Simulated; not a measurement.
# Fe2O2Cl2, a composed functional: a self-consistent calculation at fixed positions

Program: an electronic-structure code (development build), plane waves with its own PAW datasets. The cell is strained, with displaced atoms. It was generated, and needn't be a real material.

## Input

Lengths are in Å, energies in eV and positions fractional. Keys for the starting density, mixing and convergence are left out.

```yaml
crystal:
  lattice:
    - [3.809848, 0.013965, 0.064823]
    - [0.012289, 3.288543, -0.025349]
    - [0.132239, -0.058763, 7.644018]
  atoms:
    - { symbol: Fe, position: [0.018459, 0.481095, 0.103424] }
    - { symbol: Fe, position: [0.495205, 0.005891, 0.901631] }
    - { symbol: O, position: [0.968067, 0.917839, 0.909022] }
    - { symbol: O, position: [0.51207, 0.502815, 0.082096] }
    - { symbol: Cl, position: [0.007433, 0.994352, 0.303078] }
    - { symbol: Cl, position: [0.463395, 0.486682, 0.686637] }
kpoints:
  mp_grid: { grid: [5, 6, 3], shift: [0.5, 0.5, 0.0] }
magnetization:
  spin_polarized: false
scf:
  occupations: { method: fermi_dirac }
  lower_state_search: "off"
hamiltonian:
  pseudopotentials: { kind: paw }
  xc: { exchange: r2scan, correlation: pbe }
basis:
  ecutwfc: 500
```

## Result

- Free energy: -12274.8362 eV per cell, -2045.8060 eV per atom (its zero depends on the PAW datasets)
- Energy extrapolated to zero smearing: -12274.7131 eV per cell
- Valence electrons: 58
- k-points at the start of the run: 45
- Spin: not polarised

Electrons near each atom are the smooth valence density's integral over a sphere (radii in Å: Fe 1.40, O 0.95, Cl 1.28). The spheres may overlap, only waves up to 11 Å⁻¹ are summed, and the values aren't ionic charges.

| Atom | Electrons |
|---|---|
| Fe 1 | 16.10 |
| Fe 2 | 16.01 |
| O 3 | 5.66 |
| O 4 | 5.69 |
| Cl 5 | 6.29 |
| Cl 6 | 6.24 |

Long-wave Fourier components of the smooth valence density, as its integral over the cell times exp(-iG·r), in electrons:

| h k l | d, Å | Re | Im |
|---|---|---|---|
| 0 0 1 | 7.640 | 29.3 | -0.23 |
| 0 0 2 | 3.820 | 5.27 | -0.47 |
| 1 0 0 | 3.808 | -0.06 | -1.68 |
| 1 0 1 | 3.456 | -0.59 | -16.8 |
| 1 0 -1 | 3.362 | 0.03 | 16.7 |
| 0 1 0 | 3.288 | -0.55 | 0.36 |
| 0 1 -1 | 3.038 | 1.16 | -10.4 |
| 0 1 1 | 3.003 | -1.46 | 11.6 |
| 1 0 2 | 2.744 | -3.22 | -8.61 |
| 1 0 -2 | 2.652 | 0.32 | 9.95 |
| 0 0 3 | 2.547 | -2.52 | 0.74 |
| 0 1 -2 | 2.511 | 2.50 | -28.5 |
| 1 1 0 | 2.498 | -8.48 | 3.01 |
| 1 -1 0 | 2.479 | -7.34 | 0.40 |

This state isn't known to be the ground state.
